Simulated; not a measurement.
# Ru2Te, HSE06: a self-consistent calculation at fixed positions

Program: an electronic-structure code (development build), plane waves with its own PAW datasets. The cell is a known structure type with other elements put in, at an estimated volume. It was generated, and needn't be a real material.

## Input

Lengths are in Å, energies in eV and positions fractional. Keys for the starting density, mixing and convergence are left out.

```yaml
crystal:
  lattice:
    - [0.0, 3.0694735, 3.0694735]
    - [3.0694735, 0.0, 3.0694735]
    - [3.0694735, 3.0694735, 0.0]
  atoms:
    - { symbol: Ru, position: [0.25, 0.25, 0.25], spin: 2.0 }
    - { symbol: Ru, position: [0.75, 0.75, 0.75], spin: 2.0 }
    - { symbol: Te, position: [0.0, 0.0, 0.0], spin: 0.0 }
kpoints:
  mp_grid: { grid: [5, 5, 5], shift: [0, 0, 0] }
magnetization:
  spin_polarized: true
scf:
  occupations: { method: cold, width: 0.0974 }
hamiltonian:
  pseudopotentials: { kind: paw }
  xc: hse06
basis:
  ecutwfc: 420
```

## Result

- Free energy: -18743.9870 eV per cell, -6247.9957 eV per atom (its zero depends on the PAW datasets)
- Energy extrapolated to zero smearing: -18743.9879 eV per cell
- Valence electrons: 48
- k-points at the start of the run: 10
- Spin: collinear
- Total spin moment of the cell: about 0.2 μB

Electrons near each atom are the smooth valence density's integral over a sphere (radii in Å: Ru 1.40, Te 1.40). The spheres may overlap, only waves up to 11 Å⁻¹ are summed, and the values aren't ionic charges. The spin moments are the program's own, from other spheres that don't overlap.

| Atom | Electrons | Spin moment, μB |
|---|---|---|
| Ru 1 | 15.15 | 0.11 |
| Ru 2 | 15.15 | 0.11 |
| Te 3 | 14.39 | -0.01 |

Long-wave Fourier components of the smooth valence density, as its integral over the cell times exp(-iG·r), in electrons:

| h k l | d, Å | Re | Im |
|---|---|---|---|
| 1 1 1 | 3.544 | 10.6 | 0.00 |
| 0 0 1 | 3.544 | 10.6 | 0.00 |
| 0 1 0 | 3.544 | 10.6 | 0.00 |
| 1 0 0 | 3.544 | 10.6 | 0.00 |
| 0 1 1 | 3.070 | -10.2 | 0.00 |
| 1 0 1 | 3.070 | -10.2 | 0.00 |
| 1 1 0 | 3.070 | -10.2 | 0.00 |
| 1 1 2 | 2.170 | 19.8 | 0.00 |
| 1 2 1 | 2.170 | 19.8 | 0.00 |
| 1 -1 0 | 2.170 | 19.8 | 0.00 |
| 2 1 1 | 2.170 | 19.8 | 0.00 |
| 0 1 -1 | 2.170 | 19.8 | 0.00 |
| 1 0 -1 | 2.170 | 19.8 | 0.00 |
| 2 2 1 | 1.851 | 5.28 | 0.00 |

This state isn't known to be the ground state.
